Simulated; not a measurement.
# U2P2, PBE +U: a self-consistent calculation at fixed positions

Program: an electronic-structure code (development build), plane waves with its own PAW datasets. The cell is a known structure type with other elements put in, at an estimated volume. It was generated, and needn't be a real material.

## Input

Lengths are in Å, energies in eV and positions fractional. Keys for the starting density, mixing and convergence are left out.

```yaml
crystal:
  lattice:
    - [0.0, 2.84232218, 2.84232218]
    - [5.68464436, 0.0, 5.68464436]
    - [2.84232218, 2.84232218, 0.0]
  atoms:
    - { symbol: U, position: [0.5, 0.25, 0.5] }
    - { symbol: U, position: [0.5, 0.75, 0.5] }
    - { symbol: P, position: [0.0, 0.0, 0.0] }
    - { symbol: P, position: [0.0, 0.5, 0.0] }
kpoints:
  mp_grid: { grid: [6, 3, 6], shift: [0.0, 0.5, 0.0] }
magnetization:
  spin_polarized: true
scf:
  occupations: { method: gaussian, width: 0.0418 }
hamiltonian:
  pseudopotentials: { kind: paw }
  xc: pbe
  hubbard:
    projectors: all-electron-ortho-atomic
    sites: [{ species: U, l: f, u: 6.91, j: 0.85 }]
basis:
  ecutwfc: 420
```

## Result

- Free energy: -29694.4328 eV per cell, -7423.6082 eV per atom (its zero depends on the PAW datasets)
- Energy extrapolated to zero smearing: -29694.4325 eV per cell
- Valence electrons: 38
- k-points at the start of the run: 56 (the crystal's symmetry wasn't imposed)
- Spin: collinear
- Total spin moment of the cell: about 5.8 μB

Electrons near each atom are the smooth valence density's integral over a sphere (radii in Å: U 1.40, P 1.39). The spheres may overlap, only waves up to 11 Å⁻¹ are summed, and the values aren't ionic charges. The spin moments are the program's own, from other spheres that don't overlap.

| Atom | Electrons | Spin moment, μB |
|---|---|---|
| U 1 | 11.01 | 2.62 |
| U 2 | 11.01 | 2.62 |
| P 3 | 4.78 | -0.11 |
| P 4 | 4.78 | -0.11 |

Long-wave Fourier components of the smooth valence density, as the integral over the cell of the density times exp(-iG·r), in electrons:

| h k l | d, Å | Re | Im |
|---|---|---|---|
| 1 2 1 | 3.282 | -8.39 | 0.00 |
| 0 2 0 | 3.282 | -8.32 | 0.00 |
| 1 0 0 | 3.282 | -8.35 | 0.00 |
| 0 0 1 | 3.282 | -8.35 | 0.00 |
| 0 2 1 | 2.842 | 13.5 | 0.00 |
| 1 0 1 | 2.842 | 13.5 | 0.00 |
| 1 2 0 | 2.842 | 13.5 | 0.00 |
| 0 2 -1 | 2.010 | 5.03 | 0.00 |
| 1 0 -1 | 2.010 | 5.05 | 0.00 |
| 1 2 2 | 2.010 | 5.04 | 0.00 |
| 1 4 1 | 2.010 | 5.03 | 0.00 |
| 1 -2 0 | 2.010 | 5.04 | 0.00 |
| 2 2 1 | 2.010 | 5.03 | 0.00 |
| 2 4 1 | 1.714 | -2.40 | 0.00 |

This state isn't known to be the ground state. An open f shell has many self-consistent states, and a run often ends in a higher one.
